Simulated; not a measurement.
# CdYO4Bi2, r2SCAN: a self-consistent calculation at fixed positions

Program: an electronic-structure code (development build), plane waves with its own PAW datasets. The cell is a known structure type with other elements put in, at an estimated volume. It was generated, and needn't be a real material.

## Input

Lengths are in Å, energies in eV and positions fractional. Keys for the starting density, mixing and convergence are left out.

```yaml
crystal:
  lattice:
    - [3.786119, 0.0, 0.0]
    - [0.0, 3.786119, 0.0]
    - [0.0, 0.0, 8.950433]
  atoms:
    - { symbol: Cd, position: [0.0, 0.0, 0.5] }
    - { symbol: "Y", position: [0.0, 0.0, 0.0] }
    - { symbol: O, position: [0.5, 0.0, 0.85] }
    - { symbol: O, position: [0.0, 0.5, 0.85] }
    - { symbol: O, position: [0.5, 0.0, 0.15] }
    - { symbol: O, position: [0.0, 0.5, 0.15] }
    - { symbol: Bi, position: [0.5, 0.5, 0.728] }
    - { symbol: Bi, position: [0.5, 0.5, 0.272] }
kpoints:
  mp_grid: { grid: [5, 5, 2], shift: [0.5, 0.5, 0.0] }
magnetization:
  spin_polarized: false
scf:
  occupations: { method: gaussian, width: 0.0292 }
  lower_state_search: "off"
hamiltonian:
  pseudopotentials: { kind: paw }
  xc: r2scan
basis:
  ecutwfc: 500
```

## Result

- Free energy: -39227.5905 eV per cell, -4903.4488 eV per atom (its zero depends on the PAW datasets)
- Energy extrapolated to zero smearing: -39227.5888 eV per cell
- Valence electrons: 85
- k-points at the start of the run: 12
- Spin: not polarised

Electrons near each atom are the smooth valence density's integral over a sphere (radii in Å: Cd 1.40, Y 1.40, O 0.95, Bi 1.40). The spheres may overlap, only waves up to 11 Å⁻¹ are summed, and the values aren't ionic charges.

| Atom | Electrons |
|---|---|
| Cd 1 | 18.72 |
| Y 2 | 9.04 |
| O 3 | 5.79 |
| O 4 | 5.79 |
| O 5 | 5.79 |
| O 6 | 5.79 |
| Bi 7 | 12.86 |
| Bi 8 | 12.86 |

Long-wave Fourier components of the smooth valence density, as its integral over the cell times exp(-iG·r), in electrons:

| h k l | d, Å | Re | Im |
|---|---|---|---|
| 0 0 1 | 8.950 | 0.84 | 0.00 |
| 0 0 2 | 4.475 | -3.26 | 0.00 |
| 0 1 0 | 3.786 | 2.76 | 0.00 |
| 1 0 0 | 3.786 | 2.76 | 0.00 |
| 0 1 1 | 3.487 | -5.89 | 0.00 |
| 0 1 -1 | 3.487 | -5.89 | 0.00 |
| 1 0 1 | 3.487 | -5.89 | 0.00 |
| 1 0 -1 | 3.487 | -5.89 | 0.00 |
| 0 0 3 | 2.983 | -19.1 | 0.00 |
| 0 1 2 | 2.890 | 32.7 | 0.00 |
| 0 1 -2 | 2.890 | 32.7 | 0.00 |
| 1 0 2 | 2.890 | 32.7 | 0.00 |
| 1 0 -2 | 2.890 | 32.7 | 0.00 |
| 1 1 0 | 2.677 | 13.9 | 0.00 |

This state isn't known to be the ground state.
